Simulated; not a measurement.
# Pb4OF2Cl2, r2SCAN: a self-consistent calculation at fixed positions

Program: an electronic-structure code (development build), plane waves with its own PAW datasets. The cell is a crystal's, with a point defect. It was generated, and needn't be a real material.

## Input

Lengths are in Å, energies in eV and positions fractional. Keys for the starting density, mixing and convergence are left out.

```yaml
crystal:
  lattice:
    - [-5.733355, -0.000465, -0.014181]
    - [-0.000465, -5.650797, 0.03274]
    - [0.015777, 2.789511, 6.305128]
  atoms:
    - { symbol: Pb, position: [0.746, 0.903389, 0.288022] }
    - { symbol: Pb, position: [0.213485, 0.38146, 0.296234] }
    - { symbol: Pb, position: [0.776374, 0.6103, 0.716392] }
    - { symbol: Pb, position: [0.217371, 0.105341, 0.71161] }
    - { symbol: O, position: [0.004047, 0.257944, 0.490389] }
    - { symbol: F, position: [0.487191, 0.250665, 0.501602] }
    - { symbol: F, position: [0.499199, 0.752272, 0.496314] }
    - { symbol: Cl, position: [0.740139, 0.239365, 0.011497] }
    - { symbol: Cl, position: [0.227386, 0.747442, 0.00615] }
kpoints:
  mp_grid: { grid: [3, 4, 3], shift: [0.0, 0.0, 0.5] }
magnetization:
  spin_polarized: false
scf:
  occupations: { method: fermi_dirac }
  lower_state_search: "off"
hamiltonian:
  pseudopotentials: { kind: paw }
  xc: r2scan
total_charge: -1
basis:
  ecutwfc: 500
```

## Result

- Free energy: -52034.3160 eV per cell, -5781.5907 eV per atom (its zero depends on the PAW datasets)
- Energy extrapolated to zero smearing: -52034.2592 eV per cell
- Valence electrons: 91
- k-points at the start of the run: 19
- Spin: not polarised

Electrons near each atom are the smooth valence density's integral over a sphere (radii in Å: Pb 1.40, O 0.95, F 0.96, Cl 1.28). The spheres may overlap, only waves up to 11 Å⁻¹ are summed, and the values aren't ionic charges.

| Atom | Electrons |
|---|---|
| Pb 1 | 11.88 |
| Pb 2 | 11.99 |
| Pb 3 | 11.89 |
| Pb 4 | 11.89 |
| O 5 | 5.70 |
| F 6 | 6.73 |
| F 7 | 6.72 |
| Cl 8 | 6.22 |
| Cl 9 | 6.22 |

Long-wave Fourier components of the smooth valence density, as its integral over the cell times exp(-iG·r), in electrons:

| h k l | d, Å | Re | Im |
|---|---|---|---|
| 0 0 1 | 6.321 | -18.3 | -0.86 |
| 1 0 0 | 5.733 | -0.50 | -0.29 |
| 0 1 0 | 5.181 | 1.20 | -6.25 |
| 0 1 -1 | 5.137 | 2.00 | 7.00 |
| 1 0 -1 | 4.257 | 5.64 | -0.04 |
| 1 0 1 | 4.236 | 6.37 | 2.75 |
| 1 -1 0 | 3.848 | 12.3 | 6.20 |
| 1 1 0 | 3.840 | -15.8 | -5.26 |
| 1 1 -1 | 3.830 | -9.70 | 4.94 |
| 1 -1 1 | 3.822 | 14.5 | -3.93 |
| 0 1 1 | 3.397 | -1.02 | 4.65 |
| 0 1 -2 | 3.360 | -1.52 | -3.73 |
| 0 0 2 | 3.161 | -4.16 | 0.88 |
| 1 -1 -1 | 2.927 | -34.2 | -7.69 |

This state isn't known to be the ground state.
